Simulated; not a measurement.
# Mo4Fe8, r2SCAN with spin-orbit coupling: a self-consistent calculation at fixed positions

Program: an electronic-structure code (development build), plane waves with its own PAW datasets. The cell matches entry 1501464 of the Crystallography Open Database, at 0.978 times its volume per atom.

## Input

Lengths are in Å, energies in eV and positions fractional. Keys for the starting density, mixing and convergence are left out.

```yaml
crystal:
  lattice:
    - [4.624159, 0.0, 0.0]
    - [-2.31208, 4.004641, 0.0]
    - [0.0, 0.0, 7.684735]
  atoms:
    - { symbol: Mo, position: [0.33333, 0.66667, 0.56934] }
    - { symbol: Mo, position: [0.66666, 0.33333, 0.06934] }
    - { symbol: Mo, position: [0.33333, 0.66667, 0.93066] }
    - { symbol: Mo, position: [0.66667, 0.33334, 0.43066] }
    - { symbol: Fe, position: [0.0, 0.0, 0.5] }
    - { symbol: Fe, position: [0.0, 0.0, 0.0] }
    - { symbol: Fe, position: [0.17084, 0.34169, 0.25] }
    - { symbol: Fe, position: [0.82915, 0.17084, 0.75] }
    - { symbol: Fe, position: [0.65831, 0.82915, 0.25] }
    - { symbol: Fe, position: [0.82916, 0.65831, 0.75] }
    - { symbol: Fe, position: [0.17085, 0.82916, 0.25] }
    - { symbol: Fe, position: [0.34169, 0.17085, 0.75] }
kpoints:
  mp_grid: { grid: [5, 5, 3], shift: [0.0, 0.0, 0.5] }
magnetization:
  noncollinear: true
  spin_orbit: true
scf:
  occupations: { method: fermi_dirac }
hamiltonian:
  pseudopotentials: { kind: paw_fr }
  xc: r2scan
basis:
  ecutwfc: 500
```

## Result

- Free energy: -55719.9602 eV per cell, -4643.3300 eV per atom (its zero depends on the PAW datasets)
- Energy extrapolated to zero smearing: -55719.6371 eV per cell
- Valence electrons: 184
- k-points at the start of the run: 10
- Spin: spinor wavefunctions, with every site's spin moment under 0.01 μB

Electrons near each atom are the smooth valence density's integral over a sphere (radii in Å: Mo 1.40, Fe 1.40). The spheres may overlap, only waves up to 11 Å⁻¹ are summed, and the values aren't ionic charges.

| Atom | Electrons |
|---|---|
| Mo 1 | 12.77 |
| Mo 2 | 12.77 |
| Mo 3 | 12.77 |
| Mo 4 | 12.77 |
| Fe 5 | 16.46 |
| Fe 6 | 16.46 |
| Fe 7 | 16.55 |
| Fe 8 | 16.55 |
| Fe 9 | 16.55 |
| Fe 10 | 16.55 |
| Fe 11 | 16.55 |
| Fe 12 | 16.55 |

Long-wave Fourier components of the smooth valence density, as its integral over the cell times exp(-iG·r), in electrons:

| h k l | d, Å | Re | Im |
|---|---|---|---|
| 1 -1 0 | 4.005 | 17.3 | 0.00 |
| 0 1 0 | 4.005 | 17.3 | 0.00 |
| 1 0 0 | 4.005 | 17.3 | 0.00 |
| 0 0 2 | 3.842 | -27.1 | 0.00 |
| 1 -1 1 | 3.551 | 9.82 | 0.00 |
| 1 -1 -1 | 3.551 | -9.82 | 0.00 |
| 0 1 1 | 3.551 | 9.82 | 0.00 |
| 0 1 -1 | 3.551 | -9.82 | 0.00 |
| 1 0 1 | 3.551 | -9.82 | 0.00 |
| 1 0 -1 | 3.551 | 9.82 | 0.00 |
| 0 1 2 | 2.773 | 3.89 | 0.00 |
| 0 1 -2 | 2.773 | 3.89 | 0.00 |
| 1 0 2 | 2.773 | 3.89 | 0.00 |
| 1 0 -2 | 2.773 | 3.89 | 0.00 |

A later search on this cell and these settings reached a state 180 meV per atom lower, so the state above isn't the ground state.
